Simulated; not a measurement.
# FeCoBr4, r2SCAN: a self-consistent calculation at fixed positions

Program: an electronic-structure code (development build), plane waves with its own PAW datasets. The cell is a crystal's, with a point defect. It was generated, and needn't be a real material.

## Input

Lengths are in Å, energies in eV and positions fractional. Keys for the starting density, mixing and convergence are left out.

```yaml
crystal:
  lattice:
    - [5.335887, 2.989853, -0.056797]
    - [-1.852402, 3.117631, -0.069907]
    - [0.011008, -0.1292, 5.862347]
  atoms:
    - { symbol: Fe, position: [0.039879, 0.020371, 0.000692] }
    - { symbol: Co, position: [0.485963, 0.550702, 0.991829] }
    - { symbol: Br, position: [0.160788, 0.486193, 0.235601] }
    - { symbol: Br, position: [0.635156, 0.010181, 0.235297] }
    - { symbol: Br, position: [0.3304, 0.973178, 0.766114] }
    - { symbol: Br, position: [0.789121, 0.503533, 0.692556] }
kpoints:
  mp_grid: { grid: [3, 5, 3], shift: [0.0, 0.5, 0.0] }
magnetization:
  spin_polarized: false
scf:
  occupations: { method: cold, width: 0.0175 }
  lower_state_search: "off"
hamiltonian:
  pseudopotentials: { kind: paw }
  xc: r2scan
total_charge: -1
basis:
  ecutwfc: 500
```

## Result

- Free energy: -20780.5545 eV per cell, -3463.4257 eV per atom (its zero depends on the PAW datasets)
- Energy extrapolated to zero smearing: -20780.5545 eV per cell
- Valence electrons: 62
- k-points at the start of the run: 23
- Spin: not polarised

Electrons near each atom are the smooth valence density's integral over a sphere (radii in Å: Fe 1.40, Co 1.39, Br 1.40). The spheres may overlap, only waves up to 11 Å⁻¹ are summed, and the values aren't ionic charges.

| Atom | Electrons |
|---|---|
| Fe 1 | 15.72 |
| Co 2 | 16.81 |
| Br 3 | 6.37 |
| Br 4 | 6.28 |
| Br 5 | 6.40 |
| Br 6 | 6.17 |

Long-wave Fourier components of the smooth valence density, as its integral over the cell times exp(-iG·r), in electrons:

| h k l | d, Å | Re | Im |
|---|---|---|---|
| 1 0 0 | 6.114 | -3.55 | -4.91 |
| 0 0 1 | 5.858 | 29.6 | 0.43 |
| 1 0 -1 | 4.271 | -1.57 | -5.31 |
| 1 0 1 | 4.189 | -2.74 | -7.88 |
| 0 1 0 | 3.623 | -0.61 | 2.86 |
| 1 -1 0 | 3.153 | 17.3 | 3.17 |
| 0 1 -1 | 3.138 | 2.09 | 3.11 |
| 1 1 0 | 3.082 | 17.8 | -8.26 |
| 2 0 0 | 3.057 | 16.8 | -5.08 |
| 0 1 1 | 3.028 | -0.45 | 1.90 |
| 0 0 2 | 2.929 | 13.6 | -1.16 |
| 1 -1 1 | 2.805 | 29.9 | 5.84 |
| 1 1 -1 | 2.778 | 13.3 | -8.11 |
| 1 -1 -1 | 2.748 | 14.0 | 3.14 |

This state isn't known to be the ground state.
